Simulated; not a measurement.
# NaPdRb2F6, PBE: a self-consistent calculation at fixed positions

Program: an electronic-structure code (development build), plane waves with its own PAW datasets. The cell is a slab in vacuum. It was generated, and needn't be a real material.

## Input

Lengths are in Å, energies in eV and positions fractional. Keys for the starting density, mixing and convergence are left out.

```yaml
crystal:
  lattice:
    - [6.061786, 0.0, 0.0]
    - [-3.162838, -5.146971, 0.0]
    - [0.0, 0.0, 21.76866174]
  atoms:
    - { symbol: Na, position: [0.229851, 0.791652, 0.59019235] }
    - { symbol: Pd, position: [0.898549, 0.137766, 0.47384056] }
    - { symbol: Rb, position: [0.203357, 0.789927, 0.42218774] }
    - { symbol: Rb, position: [0.587225, 0.43534, 0.54488383] }
    - { symbol: F, position: [0.000537, 0.976166, 0.53271154] }
    - { symbol: F, position: [0.592334, 0.989985, 0.52591177] }
    - { symbol: F, position: [0.712604, 0.274339, 0.40980766] }
    - { symbol: F, position: [0.159567, 0.245529, 0.42674168] }
    - { symbol: F, position: [0.059129, 0.425854, 0.53836881] }
    - { symbol: F, position: [0.716077, 0.817351, 0.4220604] }
kpoints:
  mp_grid: { grid: [4, 4, 1], shift: [0.0, 0.0, 0.0] }
magnetization:
  spin_polarized: false
scf:
  occupations: { method: fermi_dirac }
hamiltonian:
  pseudopotentials: { kind: paw }
  xc: pbe
basis:
  ecutwfc: 420
efield:
  axis: 3
  dipole_correction: true
```

## Result

- Free energy: -19845.6829 eV per cell, -1984.5683 eV per atom (its zero depends on the PAW datasets)
- Energy extrapolated to zero smearing: -19845.6075 eV per cell
- Valence electrons: 87
- k-points at the start of the run: 10
- Spin: not polarised

Electrons near each atom are the smooth valence density's integral over a sphere (radii in Å: Na 1.40, Pd 1.40, Rb 1.40, F 0.96). The spheres may overlap, only waves up to 11 Å⁻¹ are summed, and the values aren't ionic charges.

| Atom | Electrons |
|---|---|
| Na 1 | 8.25 |
| Pd 2 | 18.29 |
| Rb 3 | 7.45 |
| Rb 4 | 7.45 |
| F 5 | 6.73 |
| F 6 | 6.73 |
| F 7 | 6.60 |
| F 8 | 6.83 |
| F 9 | 6.70 |
| F 10 | 6.64 |

Long-wave Fourier components of the smooth valence density, as its integral over the cell times exp(-iG·r), in electrons:

| h k l | d, Å | Re | Im |
|---|---|---|---|
| 0 0 1 | 21.769 | -80.2 | -5.88 |
| 0 0 2 | 10.884 | 61.7 | 9.73 |
| 0 0 3 | 7.256 | -37.0 | -10.0 |
| 0 0 4 | 5.442 | 12.5 | 6.58 |
| 1 -1 0 | 5.282 | -6.42 | 16.0 |
| 1 0 0 | 5.165 | 17.1 | 7.03 |
| 0 1 0 | 5.147 | 16.4 | -8.84 |
| 1 -1 1 | 5.133 | 9.23 | -18.8 |
| 1 -1 -1 | 5.133 | 0.72 | -13.6 |
| 1 0 1 | 5.025 | -10.8 | -9.39 |
| 1 0 -1 | 5.025 | -22.3 | -5.49 |
| 0 1 1 | 5.009 | -21.0 | 6.63 |
| 0 1 -1 | 5.009 | -10.3 | 12.0 |
| 1 -1 2 | 4.752 | -9.06 | 21.2 |

This state isn't known to be the ground state.
